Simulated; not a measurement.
# Fe4Ge2O8, r2SCAN: a self-consistent calculation at fixed positions

Program: an electronic-structure code (development build), plane waves with its own PAW datasets. The cell is a known structure type with other elements put in, then strained and with its atoms displaced. It was generated, and needn't be a real material.

## Input

Lengths are in Å, energies in eV and positions fractional. Keys for the starting density, mixing and convergence are left out.

```yaml
crystal:
  lattice:
    - [-0.056631, 4.023497, 4.055849]
    - [3.990254, -0.030441, 4.029659]
    - [4.054907, 4.06196, -0.095094]
  atoms:
    - { symbol: Fe, position: [0.600659, 0.644679, 0.614722] }
    - { symbol: Fe, position: [0.113699, 0.669472, 0.585303] }
    - { symbol: Fe, position: [0.601671, 0.624437, 0.104301] }
    - { symbol: Fe, position: [0.631599, 0.148966, 0.623638] }
    - { symbol: Ge, position: [0.008967, 0.986247, 0.003478] }
    - { symbol: Ge, position: [0.250317, 0.271189, 0.224668] }
    - { symbol: O, position: [0.361543, 0.373487, 0.374976] }
    - { symbol: O, position: [0.339896, 0.87897, 0.887439] }
    - { symbol: O, position: [0.408037, 0.338491, 0.88776] }
    - { symbol: O, position: [0.899851, 0.309499, 0.882383] }
    - { symbol: O, position: [0.882929, 0.374613, 0.379742] }
    - { symbol: O, position: [0.931904, 0.877322, 0.870507] }
    - { symbol: O, position: [0.343249, 0.939828, 0.396527] }
    - { symbol: O, position: [0.858564, 0.893543, 0.348028] }
kpoints:
  mp_grid: { grid: [4, 4, 4], shift: [0.0, 0.0, 0.0] }
magnetization:
  spin_polarized: false
scf:
  occupations: { method: fermi_dirac, width: 0.0551 }
  lower_state_search: "off"
hamiltonian:
  pseudopotentials: { kind: paw }
  xc: r2scan
basis:
  ecutwfc: 500
```

## Result

- Free energy: -31084.9974 eV per cell, -2220.3570 eV per atom (its zero depends on the PAW datasets)
- Energy extrapolated to zero smearing: -31084.9972 eV per cell
- Valence electrons: 140
- k-points at the start of the run: 36
- Spin: not polarised

Electrons near each atom are the smooth valence density's integral over a sphere (radii in Å: Fe 1.40, Ge 1.40, O 0.95). The spheres may overlap, only waves up to 11 Å⁻¹ are summed, and the values aren't ionic charges.

| Atom | Electrons |
|---|---|
| Fe 1 | 15.87 |
| Fe 2 | 15.72 |
| Fe 3 | 15.61 |
| Fe 4 | 15.98 |
| Ge 5 | 18.41 |
| Ge 6 | 16.33 |
| O 7 | 5.87 |
| O 8 | 6.03 |
| O 9 | 5.96 |
| O 10 | 6.02 |
| O 11 | 5.83 |
| O 12 | 6.10 |
| O 13 | 5.97 |
| O 14 | 5.91 |

Long-wave Fourier components of the smooth valence density, as the integral over the cell of the density times exp(-iG·r), in electrons:

| h k l | d, Å | Re | Im |
|---|---|---|---|
| 0 0 1 | 4.771 | -6.82 | 5.10 |
| 1 0 0 | 4.712 | -6.56 | 2.35 |
| 0 1 0 | 4.671 | -1.98 | 6.45 |
| 1 1 1 | 4.625 | -1.56 | -2.62 |
| 1 1 0 | 4.088 | 10.1 | 1.36 |
| 1 0 1 | 4.058 | -2.93 | -3.20 |
| 0 1 1 | 4.050 | -0.26 | 1.34 |
| 1 0 -1 | 2.921 | 18.3 | -0.30 |
| 0 1 -1 | 2.905 | 17.7 | -6.96 |
| 1 1 2 | 2.869 | 18.8 | -4.81 |
| 1 -1 0 | 2.864 | 19.4 | -3.53 |
| 2 1 1 | 2.856 | 18.7 | -1.32 |
| 1 2 1 | 2.835 | 20.4 | 6.84 |
| 1 1 -1 | 2.494 | 17.8 | -27.8 |

This state isn't known to be the ground state. Spin polarisation was switched off, and a magnetic state may lie much lower.
